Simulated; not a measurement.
# Cs2Fe4S6, PBE: a self-consistent calculation at fixed positions

Program: an electronic-structure code (development build), plane waves with its own PAW datasets. The cell is strained, with displaced atoms. It was generated, and needn't be a real material.

## Input

Lengths are in Å, energies in eV and positions fractional. Keys for the starting density, mixing and convergence are left out.

```yaml
crystal:
  lattice:
    - [4.809669, 5.873522, 0.008739]
    - [4.822251, -5.883863, 0.004703]
    - [-0.007741, -0.00191, -5.551816]
  atoms:
    - { symbol: Cs, position: [0.67172, 0.318597, 0.693085] }
    - { symbol: Cs, position: [0.321669, 0.646281, 0.257168] }
    - { symbol: Fe, position: [0.848178, 0.854993, 0.009318] }
    - { symbol: Fe, position: [0.127032, 0.130634, 0.502555] }
    - { symbol: Fe, position: [0.166666, 0.142172, 0.025598] }
    - { symbol: Fe, position: [0.845674, 0.867488, 0.508891] }
    - { symbol: S, position: [0.101423, 0.870775, 0.727591] }
    - { symbol: S, position: [0.908661, 0.133283, 0.240041] }
    - { symbol: S, position: [0.638596, 0.820364, 0.732099] }
    - { symbol: S, position: [0.362812, 0.143318, 0.211352] }
    - { symbol: S, position: [0.798078, 0.587087, 0.23181] }
    - { symbol: S, position: [0.158935, 0.36931, 0.742722] }
kpoints:
  mp_grid: { grid: [3, 3, 3], shift: [0.5, 0.5, 0.5] }
magnetization:
  spin_polarized: false
scf:
  occupations: { method: fermi_dirac }
  lower_state_search: "off"
hamiltonian:
  pseudopotentials: { kind: paw }
  xc: pbe
basis:
  ecutwfc: 420
```

## Result

- Free energy: -34680.5628 eV per cell, -2890.0469 eV per atom (its zero depends on the PAW datasets)
- Energy extrapolated to zero smearing: -34680.3939 eV per cell
- Valence electrons: 118
- k-points at the start of the run: 14
- Spin: not polarised

Electrons near each atom are the smooth valence density's integral over a sphere (radii in Å: Cs 1.40, Fe 1.40, S 1.32). The spheres may overlap, only waves up to 11 Å⁻¹ are summed, and the values aren't ionic charges.

| Atom | Electrons |
|---|---|
| Cs 1 | 6.69 |
| Cs 2 | 6.68 |
| Fe 3 | 15.66 |
| Fe 4 | 15.92 |
| Fe 5 | 16.40 |
| Fe 6 | 16.00 |
| S 7 | 5.30 |
| S 8 | 5.40 |
| S 9 | 5.56 |
| S 10 | 5.89 |
| S 11 | 5.16 |
| S 12 | 5.28 |

Long-wave Fourier components of the smooth valence density, as its integral over the cell times exp(-iG·r), in electrons:

| h k l | d, Å | Re | Im |
|---|---|---|---|
| 0 1 0 | 7.459 | 35.9 | -1.11 |
| 1 0 0 | 7.443 | 34.8 | 1.13 |
| 1 -1 0 | 5.879 | 57.4 | 0.92 |
| 0 0 1 | 5.552 | -2.10 | -2.41 |
| 1 1 0 | 4.816 | -9.61 | -2.03 |
| 0 1 -1 | 4.457 | -0.39 | 0.24 |
| 1 0 -1 | 4.456 | 2.61 | -3.26 |
| 0 1 1 | 4.450 | -1.33 | 0.24 |
| 1 0 1 | 4.445 | -7.00 | -3.64 |
| 1 -1 -1 | 4.038 | 0.65 | -1.79 |
| 1 -1 1 | 4.035 | 1.16 | -5.24 |
| 0 2 0 | 3.729 | -14.1 | -1.34 |
| 2 0 0 | 3.721 | -23.6 | -1.45 |
| 1 1 -1 | 3.643 | -2.65 | 0.49 |

This state isn't known to be the ground state.
